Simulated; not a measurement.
# BeNi, PBE: a self-consistent calculation at fixed positions

Program: an electronic-structure code (development build), plane waves with its own PAW datasets. The cell is a known structure type with other elements put in, at an estimated volume. It was generated, and needn't be a real material.

## Input

Lengths are in Å, energies in eV and positions fractional. Keys for the starting density, mixing and convergence are left out.

```yaml
crystal:
  lattice:
    - [2.571958, 0.0, 0.0]
    - [0.0, 2.571958, 0.0]
    - [0.0, 0.0, 2.571958]
  atoms:
    - { symbol: Be, position: [0.0, 0.0, 0.0] }
    - { symbol: Ni, position: [0.5, 0.5, 0.5] }
kpoints:
  mp_grid: { grid: [7, 7, 7], shift: [0.0, 0.0, 0.0] }
magnetization:
  spin_polarized: false
scf:
  occupations: { method: fermi_dirac }
  lower_state_search: "off"
hamiltonian:
  pseudopotentials: { kind: paw }
  xc: pbe
basis:
  ecutwfc: 420
```

## Result

- Free energy: -5933.4080 eV per cell, -2966.7040 eV per atom (its zero depends on the PAW datasets)
- Energy extrapolated to zero smearing: -5933.3931 eV per cell
- Valence electrons: 20
- k-points at the start of the run: 20
- Spin: not polarised

Electrons near each atom are the smooth valence density's integral over a sphere (radii in Å: Be 1.31, Ni 1.38). The spheres may overlap, only waves up to 11 Å⁻¹ are summed, and the values aren't ionic charges.

| Atom | Electrons |
|---|---|
| Be 1 | 2.68 |
| Ni 2 | 18.28 |

Long-wave Fourier components of the smooth valence density, as its integral over the cell times exp(-iG·r), in electrons:

| h k l | d, Å | Re | Im |
|---|---|---|---|
| 0 0 1 | 2.572 | -12.1 | 0.00 |
| 0 1 0 | 2.572 | -12.1 | 0.00 |
| 1 0 0 | 2.572 | -12.1 | 0.00 |
| 0 1 1 | 1.819 | 9.56 | 0.00 |
| 0 1 -1 | 1.819 | 9.56 | 0.00 |
| 1 0 1 | 1.819 | 9.56 | 0.00 |
| 1 0 -1 | 1.819 | 9.56 | 0.00 |
| 1 1 0 | 1.819 | 9.56 | 0.00 |
| 1 -1 0 | 1.819 | 9.56 | 0.00 |
| 1 1 1 | 1.485 | -7.77 | 0.00 |
| 1 1 -1 | 1.485 | -7.77 | 0.00 |
| 1 -1 1 | 1.485 | -7.77 | 0.00 |
| 1 -1 -1 | 1.485 | -7.77 | 0.00 |
| 0 0 2 | 1.286 | 6.23 | 0.00 |

This state isn't known to be the ground state.
